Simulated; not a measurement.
# S2CuSc, B3LYP: a self-consistent calculation at fixed positions

Program: an electronic-structure code (development build), plane waves with its own PAW datasets. The cell matches entry 1527295 of the Crystallography Open Database, at 1.025 times its volume per atom.

## Input

Lengths are in Å, energies in eV and positions fractional. Keys for the starting density, mixing and convergence are left out.

```yaml
crystal:
  lattice:
    - [1.882242, 3.260136, 0.0]
    - [-1.882242, 3.260136, 0.0]
    - [0.0, 0.0, 6.148935]
  atoms:
    - { symbol: S, position: [0.3333, 0.3334, 0.776], spin: 0.0 }
    - { symbol: S, position: [0.6667, 0.6666, 0.2542], spin: 0.0 }
    - { symbol: Cu, position: [0.3333, 0.3334, 0.4126], spin: 1.0 }
    - { symbol: Sc, position: [0.0, 0.0, 0.0], spin: 0.0 }
kpoints:
  mp_grid: { grid: [3, 3, 2], shift: [0, 0, 0] }
magnetization:
  spin_polarized: true
scf:
  occupations: { method: fermi_dirac }
hamiltonian:
  pseudopotentials: { kind: paw }
  xc: b3lyp
basis:
  ecutwfc: 420
```

## Result

The hybrid ran on the mesh above. Its free energy and density were then corrected to a 6×6×3 mesh, by adding the change that a BLYP run showed between the two meshes.

- Free energy: -10593.3313 eV per cell, -2648.3328 eV per atom (its zero depends on the PAW datasets)
- Valence electrons: 42
- k-points at the start of the run: 8
- Spin: collinear, with every site's spin moment under 0.01 μB

Electrons near each atom are the smooth valence density's integral over a sphere (radii in Å: S 1.32, Cu 1.40, Sc 1.40). The spheres may overlap, only waves up to 11 Å⁻¹ are summed, and the values aren't ionic charges.

| Atom | Electrons |
|---|---|
| S 1 | 5.50 |
| S 2 | 5.54 |
| Cu 3 | 18.73 |
| Sc 4 | 9.45 |

Long-wave Fourier components of the smooth valence density, as its integral over the cell times exp(-iG·r), in electrons:

| h k l | d, Å | Re | Im |
|---|---|---|---|
| 0 0 1 | 6.149 | -5.16 | -9.21 |
| 0 1 0 | 3.260 | -4.00 | -13.1 |
| 1 0 0 | 3.260 | -3.99 | -13.1 |
| 1 1 0 | 3.260 | -3.99 | 13.1 |
| 0 0 2 | 3.075 | 7.69 | 14.2 |
| 0 1 1 | 2.880 | 9.74 | 14.0 |
| 0 1 -1 | 2.880 | 14.1 | 6.41 |
| 1 0 1 | 2.880 | 9.73 | 14.0 |
| 1 0 -1 | 2.880 | 14.1 | 6.42 |
| 1 1 1 | 2.880 | 14.1 | -6.42 |
| 1 1 -1 | 2.880 | 9.73 | -14.0 |
| 0 1 2 | 2.237 | 13.1 | -10.8 |
| 0 1 -2 | 2.237 | -6.92 | 0.82 |
| 1 0 2 | 2.237 | 13.1 | -10.8 |

This state isn't known to be the ground state.
